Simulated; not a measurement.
# Zn3Zr, r2SCAN: a self-consistent calculation at fixed positions

Program: an electronic-structure code (development build), plane waves with its own PAW datasets. The cell is a known structure type with other elements put in, then strained and with its atoms displaced. It was generated, and needn't be a real material.

## Input

Lengths are in Å, energies in eV and positions fractional. Keys for the starting density, mixing and convergence are left out.

```yaml
crystal:
  lattice:
    - [3.912727, -0.003572, 0.008407]
    - [-0.003572, 3.880266, 0.003047]
    - [0.008201, 0.002972, 3.825416]
  atoms:
    - { symbol: Zn, position: [0.001697, 0.496688, 0.503067] }
    - { symbol: Zn, position: [0.459197, 0.959658, 0.525761] }
    - { symbol: Zn, position: [0.510181, 0.485265, 0.948285] }
    - { symbol: Zr, position: [0.031076, 0.979615, 0.033636] }
kpoints:
  mp_grid: { grid: [5, 5, 5], shift: [0.0, 0.5, 0.0] }
magnetization:
  spin_polarized: false
scf:
  occupations: { method: fermi_dirac, width: 0.06 }
  lower_state_search: "off"
hamiltonian:
  pseudopotentials: { kind: paw }
  xc: r2scan
basis:
  ecutwfc: 500
```

## Result

- Free energy: -14172.2637 eV per cell, -3543.0659 eV per atom (its zero depends on the PAW datasets)
- Energy extrapolated to zero smearing: -14172.2496 eV per cell
- Valence electrons: 48
- k-points at the start of the run: 63
- Spin: not polarised

Electrons near each atom are the smooth valence density's integral over a sphere (radii in Å: Zn 1.40, Zr 1.40). The spheres may overlap, only waves up to 11 Å⁻¹ are summed, and the values aren't ionic charges.

| Atom | Electrons |
|---|---|
| Zn 1 | 11.71 |
| Zn 2 | 11.75 |
| Zn 3 | 11.68 |
| Zr 4 | 10.30 |

Long-wave Fourier components of the smooth valence density, as its integral over the cell times exp(-iG·r), in electrons:

| h k l | d, Å | Re | Im |
|---|---|---|---|
| 1 0 0 | 3.913 | -1.66 | -3.45 |
| 0 1 0 | 3.880 | -2.21 | 2.30 |
| 0 0 1 | 3.825 | -2.45 | 3.16 |
| 1 -1 0 | 2.758 | -3.15 | -2.74 |
| 1 1 0 | 2.753 | -1.76 | -4.15 |
| 1 0 1 | 2.741 | -2.99 | -3.14 |
| 1 0 -1 | 2.729 | -2.91 | 6.31 |
| 0 1 1 | 2.726 | -2.10 | -4.38 |
| 0 1 -1 | 2.722 | -2.21 | 0.65 |
| 1 -1 1 | 2.239 | 23.9 | -2.20 |
| 1 1 1 | 2.239 | 23.7 | 3.68 |
| 1 -1 -1 | 2.235 | 23.7 | -2.57 |
| 1 1 -1 | 2.230 | 22.7 | 3.04 |
| 2 0 0 | 1.956 | 20.7 | 0.97 |

This state isn't known to be the ground state.
